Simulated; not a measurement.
# SLu, PBE: a self-consistent calculation at fixed positions

Program: an electronic-structure code (development build), plane waves with its own PAW datasets. The cell is a known structure type with other elements put in, at an estimated volume. It was generated, and needn't be a real material.

## Input

Lengths are in Å, energies in eV and positions fractional. Keys for the starting density, mixing and convergence are left out.

```yaml
crystal:
  lattice:
    - [0.0, 2.735694, 2.735694]
    - [2.735694, 0.0, 2.735694]
    - [2.735694, 2.735694, 0.0]
  atoms:
    - { symbol: S, position: [0.5, 0.5, 0.5] }
    - { symbol: Lu, position: [0.0, 0.0, 0.0] }
kpoints:
  mp_grid: { grid: [6, 6, 6], shift: [0.0, 0.0, 0.0] }
magnetization:
  spin_polarized: false
scf:
  occupations: { method: fermi_dirac }
  lower_state_search: "off"
hamiltonian:
  pseudopotentials: { kind: paw }
  xc: pbe
basis:
  ecutwfc: 420
```

## Result

- Free energy: -15638.1210 eV per cell, -7819.0605 eV per atom (its zero depends on the PAW datasets)
- Energy extrapolated to zero smearing: -15638.1125 eV per cell
- Valence electrons: 31
- k-points at the start of the run: 16
- Spin: not polarised

Electrons near each atom are the smooth valence density's integral over a sphere (radii in Å: S 1.32, Lu 1.40). The spheres may overlap, only waves up to 11 Å⁻¹ are summed, and the values aren't ionic charges.

| Atom | Electrons |
|---|---|
| S 1 | 5.50 |
| Lu 2 | 22.95 |

Long-wave Fourier components of the smooth valence density, as its integral over the cell times exp(-iG·r), in electrons:

| h k l | d, Å | Re | Im |
|---|---|---|---|
| 0 0 1 | 3.159 | 14.8 | 0.00 |
| 0 1 0 | 3.159 | 14.8 | 0.00 |
| 1 0 0 | 3.159 | 14.8 | 0.00 |
| 1 1 1 | 3.159 | 14.8 | 0.00 |
| 0 1 1 | 2.736 | 18.4 | 0.00 |
| 1 0 1 | 2.736 | 18.4 | 0.00 |
| 1 1 0 | 2.736 | 18.4 | 0.00 |
| 0 1 -1 | 1.934 | 12.8 | 0.00 |
| 1 0 -1 | 1.934 | 12.8 | 0.00 |
| 1 1 2 | 1.934 | 12.8 | 0.00 |
| 1 2 1 | 1.934 | 12.8 | 0.00 |
| 1 -1 0 | 1.934 | 12.8 | 0.00 |
| 2 1 1 | 1.934 | 12.8 | 0.00 |
| 0 1 2 | 1.650 | 9.80 | 0.00 |

This state isn't known to be the ground state.
